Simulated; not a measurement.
# Si2NdIr2, a composed functional: a self-consistent calculation at fixed positions

Program: an electronic-structure code (development build), plane waves with its own PAW datasets. The cell is a known structure type with other elements put in, then strained and with its atoms displaced. It was generated, and needn't be a real material.

## Input

Lengths are in Å, energies in eV and positions fractional. Keys for the starting density, mixing and convergence are left out.

```yaml
crystal:
  lattice:
    - [-0.085879, 4.29717, 0.05165]
    - [4.081801, -0.085879, 0.06716]
    - [1.913927, 2.041019, -4.799424]
  atoms:
    - { symbol: Si, position: [0.331255, 0.455358, 0.221144] }
    - { symbol: Si, position: [0.61906, 0.589821, 0.721878] }
    - { symbol: Nd, position: [0.079663, 0.090493, 0.973169] }
    - { symbol: Ir, position: [0.670187, 0.238506, 0.551005] }
    - { symbol: Ir, position: [0.278028, 0.798679, 0.51752] }
kpoints:
  mp_grid: { grid: [5, 5, 4], shift: [0.0, 0.0, 0.0] }
magnetization:
  spin_polarized: false
scf:
  occupations: { method: fermi_dirac, width: 0.0704 }
  lower_state_search: standard
hamiltonian:
  pseudopotentials: { kind: paw }
  xc: { exchange: r2scan, correlation: pbesol }
basis:
  ecutwfc: 500
```

## Result

- Free energy: -32560.2522 eV per cell, -6512.0504 eV per atom (its zero depends on the PAW datasets)
- Energy extrapolated to zero smearing: -32560.1598 eV per cell
- Valence electrons: 56
- k-points at the start of the run: 51
- Spin: not polarised

Electrons near each atom are the smooth valence density's integral over a sphere (radii in Å: Si 1.40, Nd 1.40, Ir 1.40). The spheres may overlap, only waves up to 11 Å⁻¹ are summed, and the values aren't ionic charges.

| Atom | Electrons |
|---|---|
| Si 1 | 3.64 |
| Si 2 | 5.22 |
| Nd 3 | 11.75 |
| Ir 4 | 16.63 |
| Ir 5 | 16.37 |

Long-wave Fourier components of the smooth valence density, as the integral over the cell of the density times exp(-iG·r), in electrons:

| h k l | d, Å | Re | Im |
|---|---|---|---|
| 0 0 1 | 4.856 | -16.7 | 7.62 |
| 1 0 0 | 3.966 | -2.96 | -6.01 |
| 1 0 1 | 3.889 | 11.0 | -4.20 |
| 0 1 0 | 3.807 | 8.27 | -4.67 |
| 0 1 1 | 3.714 | 4.33 | -2.68 |
| 1 -1 0 | 3.020 | -10.7 | -4.51 |
| 1 1 1 | 2.897 | -11.8 | -1.36 |
| 1 0 -1 | 2.618 | 12.2 | -0.64 |
| 0 1 -1 | 2.579 | -0.54 | -4.18 |
| 1 -1 1 | 2.573 | 22.4 | 2.61 |
| 1 -1 -1 | 2.556 | 18.7 | 7.12 |
| 1 0 2 | 2.553 | 3.69 | 0.12 |
| 1 1 0 | 2.535 | 17.0 | -3.79 |
| 0 1 2 | 2.494 | 5.35 | -0.66 |

This state isn't known to be the ground state. Spin polarisation was switched off, and a magnetic state may lie much lower.
